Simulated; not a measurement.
# TiS2Li, PBE: a self-consistent calculation at fixed positions

Program: an electronic-structure code (development build), plane waves with its own PAW datasets. The cell matches entry 1508368 of the Crystallography Open Database, at 1.016 times its volume per atom.

## Input

Lengths are in Å, energies in eV and positions fractional. Keys for the starting density, mixing and convergence are left out.

```yaml
crystal:
  lattice:
    - [3.425597, 0.0, 0.0]
    - [-1.712798, 2.966656, 0.0]
    - [0.0, 0.0, 5.728494]
  atoms:
    - { symbol: Ti, position: [0.0, 0.0, 0.0] }
    - { symbol: S, position: [0.3333, 0.6667, 0.25] }
    - { symbol: S, position: [0.6667, 0.3333, 0.75] }
    - { symbol: Li, position: [0.0, 0.0, 0.5] }
kpoints:
  mp_grid: { grid: [6, 6, 3], shift: [0.0, 0.0, 0.0] }
magnetization:
  spin_polarized: false
scf:
  occupations: { method: fermi_dirac }
  lower_state_search: "off"
hamiltonian:
  pseudopotentials: { kind: paw }
  xc: pbe
basis:
  ecutwfc: 420
```

## Result

- Free energy: -4514.1245 eV per cell, -1128.5311 eV per atom (its zero depends on the PAW datasets)
- Energy extrapolated to zero smearing: -4514.0872 eV per cell
- Valence electrons: 27
- k-points at the start of the run: 34
- Spin: not polarised

Electrons near each atom are the smooth valence density's integral over a sphere (radii in Å: Ti 1.40, S 1.32, Li 1.40). The spheres may overlap, only waves up to 11 Å⁻¹ are summed, and the values aren't ionic charges.

| Atom | Electrons |
|---|---|
| Ti 1 | 11.14 |
| S 2 | 5.52 |
| S 3 | 5.52 |
| Li 4 | 3.19 |

Long-wave Fourier components of the smooth valence density, as its integral over the cell times exp(-iG·r), in electrons:

| h k l | d, Å | Re | Im |
|---|---|---|---|
| 0 0 1 | 5.729 | 7.65 | 0.00 |
| 1 0 0 | 2.967 | 6.48 | 0.00 |
| 0 1 0 | 2.967 | 6.48 | 0.00 |
| 1 -1 0 | 2.967 | 6.48 | 0.00 |
| 0 0 2 | 2.864 | 3.85 | 0.00 |
| 1 0 1 | 2.634 | 1.20 | 0.00 |
| 1 0 -1 | 2.634 | 8.31 | 0.00 |
| 0 1 1 | 2.634 | 8.31 | 0.00 |
| 0 1 -1 | 2.634 | 1.20 | 0.00 |
| 1 -1 1 | 2.634 | 8.31 | 0.00 |
| 1 -1 -1 | 2.634 | 1.20 | 0.00 |
| 1 0 2 | 2.061 | 7.36 | 0.00 |
| 1 0 -2 | 2.061 | 7.44 | 0.00 |
| 0 1 2 | 2.061 | 7.44 | 0.00 |

This state isn't known to be the ground state.
